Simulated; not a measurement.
# PrO2, PBEsol +U with spin-orbit coupling: a self-consistent calculation at fixed positions

Program: an electronic-structure code (development build), plane waves with its own PAW datasets. The cell is a known structure type with other elements put in, at an estimated volume. It was generated, and needn't be a real material.

## Input

Lengths are in Å, energies in eV and positions fractional. Keys for the starting density, mixing and convergence are left out.

```yaml
crystal:
  lattice:
    - [0.0, 2.65022627, 2.65022627]
    - [2.65022627, 0.0, 2.65022627]
    - [2.65022627, 2.65022627, 0.0]
  atoms:
    - { symbol: Pr, position: [0.0, 0.0, 0.0] }
    - { symbol: O, position: [0.25, 0.25, 0.25] }
    - { symbol: O, position: [0.75, 0.75, 0.75] }
kpoints:
  mp_grid: { grid: [6, 6, 6], shift: [0.0, 0.0, 0.0] }
magnetization:
  noncollinear: true
  spin_orbit: true
scf:
  occupations: { method: fermi_dirac }
hamiltonian:
  pseudopotentials: { kind: paw_fr }
  xc: pbesol
  hubbard:
    projectors: all-electron-ortho-atomic
    sites: [{ species: Pr, l: f, u: 7.99, j: 0.82 }]
basis:
  ecutwfc: 420
```

## Result

- Free energy: -7970.2811 eV per cell, -2656.7604 eV per atom (its zero depends on the PAW datasets)
- Energy extrapolated to zero smearing: -7970.2480 eV per cell
- Valence electrons: 25
- k-points at the start of the run: 112 (the crystal's symmetry wasn't imposed)
- Spin: spinor wavefunctions, with every site's spin moment under 0.01 μB

Electrons near each atom are the smooth valence density's integral over a sphere (radii in Å: Pr 1.40, O 0.95). The spheres may overlap, only waves up to 11 Å⁻¹ are summed, and the values aren't ionic charges.

| Atom | Electrons |
|---|---|
| Pr 1 | 10.65 |
| O 2 | 5.71 |
| O 3 | 5.71 |

Eigenvalues of the Hubbard occupation matrices (spin and orbital together):

- Pr 1 4f: 0.02 0.02 0.02 0.02 0.02 0.02 0.02 0.02 0.03 0.03 0.08 0.08 0.81 0.81

Long-wave Fourier components of the smooth valence density, as its integral over the cell times exp(-iG·r), in electrons:

| h k l | d, Å | Re | Im |
|---|---|---|---|
| 0 0 1 | 3.060 | 5.74 | 0.00 |
| 0 1 0 | 3.060 | 5.73 | 0.00 |
| 1 0 0 | 3.060 | 5.73 | 0.00 |
| 1 1 1 | 3.060 | 5.73 | 0.00 |
| 0 1 1 | 2.650 | -3.71 | 0.00 |
| 1 0 1 | 2.650 | -3.71 | 0.00 |
| 1 1 0 | 2.650 | -3.71 | 0.00 |
| 0 1 -1 | 1.874 | 7.34 | 0.00 |
| 1 0 -1 | 1.874 | 7.34 | 0.00 |
| 1 1 2 | 1.874 | 7.34 | 0.00 |
| 1 2 1 | 1.874 | 7.33 | 0.00 |
| 1 -1 0 | 1.874 | 7.33 | 0.00 |
| 2 1 1 | 1.874 | 7.33 | 0.00 |
| 0 1 2 | 1.598 | 0.81 | 0.00 |

A later search on this cell and these settings reached a state 492 meV per atom lower, so the state above isn't the ground state. An open f shell has many self-consistent states, and a run often ends in a higher one.
